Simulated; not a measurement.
# Ba2YO6Re, r2SCAN: a self-consistent calculation at fixed positions

Program: an electronic-structure code (development build), plane waves with its own PAW datasets. The cell is a slab in vacuum. It was generated, and needn't be a real material.

## Input

Lengths are in Å, energies in eV and positions fractional. Keys for the starting density, mixing and convergence are left out.

```yaml
crystal:
  lattice:
    - [7.951589, 0.0, 0.0]
    - [-0.170471, 5.780934, 0.0]
    - [0.0, 0.0, 18.58070766]
  atoms:
    - { symbol: Ba, position: [0.387135, 0.629171, 0.46583455] }
    - { symbol: Ba, position: [0.890033, 0.61688, 0.45746374] }
    - { symbol: "Y", position: [0.622976, 0.139892, 0.45858533] }
    - { symbol: O, position: [0.11802, 0.36386, 0.53947713] }
    - { symbol: O, position: [0.369507, 0.103372, 0.46435983] }
    - { symbol: O, position: [0.631858, 0.366504, 0.54253626] }
    - { symbol: O, position: [0.869101, 0.1258, 0.46331783] }
    - { symbol: O, position: [0.632312, 0.846044, 0.53999278] }
    - { symbol: O, position: [0.124565, 0.849135, 0.53887788] }
    - { symbol: Re, position: [0.107655, 0.123125, 0.46122178], spin: 2.0 }
kpoints:
  mp_grid: { grid: [3, 3, 1], shift: [0.0, 0.5, 0.0] }
magnetization:
  spin_polarized: true
scf:
  occupations: { method: fermi_dirac, width: 0.0208 }
hamiltonian:
  pseudopotentials: { kind: paw }
  xc: r2scan
efield:
  axis: 3
  dipole_correction: true
  amplitude: -0.087
basis:
  ecutwfc: 500
```

## Result

- Free energy: -30077.3459 eV per cell, -3007.7346 eV per atom (its zero depends on the PAW datasets)
- Energy extrapolated to zero smearing: -30077.3424 eV per cell
- Valence electrons: 82
- k-points at the start of the run: 5
- Spin: collinear
- Total spin moment of the cell: about 2.0 μB

Electrons near each atom are the smooth valence density's integral over a sphere (radii in Å: Ba 1.40, Y 1.40, O 0.95, Re 1.40). The spheres may overlap, only waves up to 11 Å⁻¹ are summed, and the values aren't ionic charges. The spin moments are the program's own, from other spheres that don't overlap.

| Atom | Electrons | Spin moment, μB |
|---|---|---|
| Ba 1 | 7.35 | 0.01 |
| Ba 2 | 7.36 | 0.02 |
| Y 3 | 9.63 | 0.02 |
| O 4 | 5.46 | 0.15 |
| O 5 | 5.71 | 0.06 |
| O 6 | 5.50 | -0.33 |
| O 7 | 5.81 | 0.03 |
| O 8 | 5.42 | -0.52 |
| O 9 | 5.43 | 0.17 |
| Re 10 | 13.62 | 0.81 |

Long-wave Fourier components of the smooth valence density, as its integral over the cell times exp(-iG·r), in electrons:

| h k l | d, Å | Re | Im |
|---|---|---|---|
| 0 0 1 | 18.581 | -78.1 | -7.17 |
| 0 0 2 | 9.290 | 67.4 | 12.7 |
| 1 0 0 | 7.948 | 4.27 | -1.36 |
| 1 0 1 | 7.308 | -4.52 | 0.18 |
| 1 0 -1 | 7.308 | -3.52 | 2.60 |
| 0 0 3 | 6.194 | -52.2 | -15.7 |
| 1 0 2 | 6.040 | 4.28 | 0.65 |
| 1 0 -2 | 6.040 | 2.43 | -3.60 |
| 0 1 0 | 5.781 | 11.9 | -12.2 |
| 0 1 1 | 5.520 | -14.8 | 8.27 |
| 0 1 -1 | 5.520 | -8.22 | 15.1 |
| 0 1 2 | 4.908 | 16.6 | -3.83 |
| 0 1 -2 | 4.908 | 4.09 | -16.8 |
| 1 0 3 | 4.885 | -3.72 | -0.99 |

This state isn't known to be the ground state.
